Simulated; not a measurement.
# SnMg3Zr, PBE: a self-consistent calculation at fixed positions

Program: an electronic-structure code (development build), plane waves with its own PAW datasets. The cell is a known structure type with other elements put in, then strained and with its atoms displaced. It was generated, and needn't be a real material.

## Input

Lengths are in Å, energies in eV and positions fractional. Keys for the starting density, mixing and convergence are left out.

```yaml
crystal:
  lattice:
    - [5.521928, -0.059573, -0.002048]
    - [-0.059573, 5.173203, 0.06791]
    - [-0.002048, 0.06791, 4.800977]
  atoms:
    - { symbol: Sn, position: [0.512691, 0.495743, 0.509289] }
    - { symbol: Mg, position: [0.9996, 0.488805, 0.517653] }
    - { symbol: Mg, position: [0.47968, 0.015234, 0.563298] }
    - { symbol: Mg, position: [0.487101, 0.515707, 0.002425] }
    - { symbol: Zr, position: [0.969226, 0.985303, 0.001282] }
kpoints:
  mp_grid: { grid: [3, 4, 4], shift: [0.5, 0.5, 0.5] }
magnetization:
  spin_polarized: false
scf:
  occupations: { method: cold, width: 0.0299 }
  lower_state_search: "off"
hamiltonian:
  pseudopotentials: { kind: paw }
  xc: pbe
basis:
  ecutwfc: 420
```

## Result

- Free energy: -15975.2947 eV per cell, -3195.0589 eV per atom (its zero depends on the PAW datasets)
- Energy extrapolated to zero smearing: -15975.2945 eV per cell
- Valence electrons: 56
- k-points at the start of the run: 24
- Spin: not polarised

Electrons near each atom are the smooth valence density's integral over a sphere (radii in Å: Sn 1.40, Mg 1.40, Zr 1.40). The spheres may overlap, only waves up to 11 Å⁻¹ are summed, and the values aren't ionic charges.

| Atom | Electrons |
|---|---|
| Sn 1 | 12.66 |
| Mg 2 | 8.87 |
| Mg 3 | 8.97 |
| Mg 4 | 9.17 |
| Zr 5 | 9.67 |

Long-wave Fourier components of the smooth valence density, as its integral over the cell times exp(-iG·r), in electrons:

| h k l | d, Å | Re | Im |
|---|---|---|---|
| 1 0 0 | 5.521 | -11.1 | 0.92 |
| 0 1 0 | 5.171 | -11.0 | -0.05 |
| 0 0 1 | 4.800 | -10.1 | 4.68 |
| 1 -1 0 | 3.817 | 9.36 | -0.12 |
| 1 1 0 | 3.733 | 8.87 | 0.57 |
| 1 0 -1 | 3.623 | 7.73 | 3.42 |
| 1 0 1 | 3.622 | 8.39 | -1.73 |
| 0 1 1 | 3.567 | 9.58 | 4.49 |
| 0 1 -1 | 3.471 | 8.53 | 1.20 |
| 1 -1 -1 | 3.017 | 17.3 | 6.83 |
| 1 1 1 | 2.975 | 18.0 | -0.53 |
| 1 -1 1 | 2.958 | 18.3 | 0.57 |
| 1 1 -1 | 2.919 | 17.4 | 5.71 |
| 2 0 0 | 2.760 | 32.5 | 3.63 |

This state isn't known to be the ground state.
